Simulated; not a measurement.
# CsGe, r2SCAN: a self-consistent calculation at fixed positions

Program: an electronic-structure code (development build), plane waves with its own PAW datasets. The cell is a known structure type with other elements put in, at an estimated volume. It was generated, and needn't be a real material.

## Input

Lengths are in Å, energies in eV and positions fractional. Keys for the starting density, mixing and convergence are left out.

```yaml
crystal:
  lattice:
    - [3.892393, 0.0, 0.0]
    - [0.0, 3.892393, 0.0]
    - [0.0, 0.0, 3.892393]
  atoms:
    - { symbol: Cs, position: [0.0, 0.0, 0.0] }
    - { symbol: Ge, position: [0.5, 0.5, 0.5] }
kpoints:
  mp_grid: { grid: [5, 5, 5], shift: [0.5, 0.5, 0.5] }
magnetization:
  spin_polarized: false
scf:
  occupations: { method: fermi_dirac, width: 0.0234 }
  lower_state_search: "off"
hamiltonian:
  pseudopotentials: { kind: paw }
  xc: r2scan
basis:
  ecutwfc: 500
```

## Result

- Free energy: -9987.2423 eV per cell, -4993.6212 eV per atom (its zero depends on the PAW datasets)
- Energy extrapolated to zero smearing: -9987.2404 eV per cell
- Valence electrons: 23
- k-points at the start of the run: 10
- Spin: not polarised

Electrons near each atom are the smooth valence density's integral over a sphere (radii in Å: Cs 1.40, Ge 1.40). The spheres may overlap, only waves up to 11 Å⁻¹ are summed, and the values aren't ionic charges.

| Atom | Electrons |
|---|---|
| Cs 1 | 6.75 |
| Ge 2 | 12.68 |

Long-wave Fourier components of the smooth valence density, as its integral over the cell times exp(-iG·r), in electrons:

| h k l | d, Å | Re | Im |
|---|---|---|---|
| 0 0 1 | 3.892 | -6.49 | 0.00 |
| 0 1 0 | 3.892 | -6.49 | 0.00 |
| 1 0 0 | 3.892 | -6.49 | 0.00 |
| 0 1 1 | 2.752 | 11.5 | 0.00 |
| 0 1 -1 | 2.752 | 11.5 | 0.00 |
| 1 0 1 | 2.752 | 11.5 | 0.00 |
| 1 0 -1 | 2.752 | 11.5 | 0.00 |
| 1 1 0 | 2.752 | 11.5 | 0.00 |
| 1 -1 0 | 2.752 | 11.5 | 0.00 |
| 1 1 1 | 2.247 | -6.65 | 0.00 |
| 1 1 -1 | 2.247 | -6.65 | 0.00 |
| 1 -1 1 | 2.247 | -6.65 | 0.00 |
| 1 -1 -1 | 2.247 | -6.65 | 0.00 |
| 0 0 2 | 1.946 | 7.62 | 0.00 |

This state isn't known to be the ground state.
